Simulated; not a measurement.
# Hg4N2Cl2Tl, RPBE: a self-consistent calculation at fixed positions

Program: an electronic-structure code (development build), plane waves with its own PAW datasets. The cell is a stack of two films. It was generated, and needn't be a real material.

## Input

Lengths are in Å, energies in eV and positions fractional. Keys for the starting density, mixing and convergence are left out.

```yaml
crystal:
  lattice:
    - [4.418902, 0.002613, -0.019897]
    - [0.003119, 5.274027, -0.005781]
    - [-0.051419, -0.012515, 11.410306]
  atoms:
    - { symbol: Hg, position: [0.98331, 0.862668, 0.464288] }
    - { symbol: "N", position: [0.998949, 0.108707, 0.330175] }
    - { symbol: "N", position: [0.987453, 0.59567, 0.06291] }
    - { symbol: Cl, position: [0.483168, 0.10091, 0.056229] }
    - { symbol: Cl, position: [0.478947, 0.61167, 0.329046] }
    - { symbol: Hg, position: [0.394589, 0.367332, 0.85524] }
    - { symbol: Hg, position: [0.889082, 0.359614, 0.657183] }
    - { symbol: Hg, position: [0.395175, 0.84932, 0.652058] }
    - { symbol: Tl, position: [0.901846, 0.872767, 0.845767] }
kpoints:
  mp_grid: { grid: [4, 4, 2], shift: [0.5, 0.5, 0.5] }
magnetization:
  spin_polarized: false
scf:
  occupations: { method: cold, width: 0.0277 }
  lower_state_search: "off"
hamiltonian:
  pseudopotentials: { kind: paw }
  xc: rpbe
basis:
  ecutwfc: 420
```

## Result

- Free energy: -69697.3550 eV per cell, -7744.1506 eV per atom (its zero depends on the PAW datasets)
- Energy extrapolated to zero smearing: -69697.3547 eV per cell
- Valence electrons: 117
- k-points at the start of the run: 16
- Spin: not polarised

Electrons near each atom are the smooth valence density's integral over a sphere (radii in Å: Hg 1.40, N 1.02, Cl 1.28, Tl 1.40). The spheres may overlap, only waves up to 11 Å⁻¹ are summed, and the values aren't ionic charges.

| Atom | Electrons |
|---|---|
| Hg 1 | 18.59 |
| N 2 | 4.27 |
| N 3 | 4.05 |
| Cl 4 | 6.02 |
| Cl 5 | 6.00 |
| Hg 6 | 18.46 |
| Hg 7 | 18.48 |
| Hg 8 | 18.53 |
| Tl 9 | 11.16 |

Long-wave Fourier components of the smooth valence density, as its integral over the cell times exp(-iG·r), in electrons:

| h k l | d, Å | Re | Im |
|---|---|---|---|
| 0 0 1 | 11.410 | -16.4 | 38.3 |
| 0 0 2 | 5.705 | -3.25 | 3.47 |
| 0 1 0 | 5.274 | 5.85 | 8.24 |
| 0 1 -1 | 4.791 | -18.5 | -11.7 |
| 0 1 1 | 4.783 | -5.05 | -23.0 |
| 1 0 0 | 4.419 | 8.43 | -3.08 |
| 1 0 -1 | 4.133 | -20.4 | 1.68 |
| 1 0 1 | 4.108 | -15.6 | -10.3 |
| 0 1 -2 | 3.877 | 10.6 | 10.3 |
| 0 1 2 | 3.869 | 11.0 | 10.1 |
| 0 0 3 | 3.803 | 7.47 | -1.71 |
| 1 0 -2 | 3.509 | 8.03 | -0.32 |
| 1 0 2 | 3.478 | 15.9 | 2.79 |
| 1 1 0 | 3.389 | 10.2 | 4.53 |

This state isn't known to be the ground state.
